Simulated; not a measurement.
# Zn4, PBE: a self-consistent calculation at fixed positions

Program: an electronic-structure code (development build), plane waves with its own PAW datasets. The cell is a known structure type with other elements put in, at an estimated volume. It was generated, and needn't be a real material.

## Input

Lengths are in Å, energies in eV and positions fractional. Keys for the starting density, mixing and convergence are left out.

```yaml
crystal:
  lattice:
    - [1.390209, 2.407911, 0.0]
    - [-1.390209, 2.407911, 0.0]
    - [0.0, 0.0, 9.003944]
  atoms:
    - { symbol: Zn, position: [0.0, 0.0, 0.0] }
    - { symbol: Zn, position: [0.0, 0.0, 0.5] }
    - { symbol: Zn, position: [0.33333, 0.33334, 0.75] }
    - { symbol: Zn, position: [0.66666, 0.66667, 0.25] }
kpoints:
  mp_grid: { grid: [7, 7, 2], shift: [0.0, 0.0, 0.5] }
magnetization:
  spin_polarized: false
scf:
  occupations: { method: fermi_dirac, width: 0.0242 }
  lower_state_search: "off"
hamiltonian:
  pseudopotentials: { kind: paw }
  xc: pbe
basis:
  ecutwfc: 420
```

## Result

- Free energy: -13275.9589 eV per cell, -3318.9897 eV per atom (its zero depends on the PAW datasets)
- Energy extrapolated to zero smearing: -13275.9564 eV per cell
- Valence electrons: 48
- k-points at the start of the run: 8
- Spin: not polarised

Electrons near each atom are the smooth valence density's integral over a sphere (radii in Å: Zn 1.40). The spheres may overlap, only waves up to 11 Å⁻¹ are summed, and the values aren't ionic charges.

| Atom | Electrons |
|---|---|
| Zn 1 | 11.26 |
| Zn 2 | 11.26 |
| Zn 3 | 11.23 |
| Zn 4 | 11.23 |

Long-wave Fourier components of the smooth valence density, as its integral over the cell times exp(-iG·r), in electrons:

| h k l | d, Å | Re | Im |
|---|---|---|---|
| 0 1 0 | 2.408 | 7.32 | 0.00 |
| 1 0 0 | 2.408 | 7.32 | 0.00 |
| 1 1 0 | 2.408 | 7.32 | 0.00 |
| 0 1 1 | 2.326 | 12.4 | 0.00 |
| 0 1 -1 | 2.326 | -12.4 | 0.00 |
| 1 0 1 | 2.326 | 12.4 | 0.00 |
| 1 0 -1 | 2.326 | -12.4 | 0.00 |
| 1 1 1 | 2.326 | -12.4 | 0.00 |
| 1 1 -1 | 2.326 | 12.4 | 0.00 |
| 0 0 4 | 2.251 | 27.9 | 0.00 |
| 0 1 2 | 2.123 | 19.9 | 0.00 |
| 0 1 -2 | 2.123 | 19.9 | 0.00 |
| 1 0 2 | 2.123 | 19.9 | 0.00 |
| 1 0 -2 | 2.123 | 19.9 | 0.00 |

This state isn't known to be the ground state.
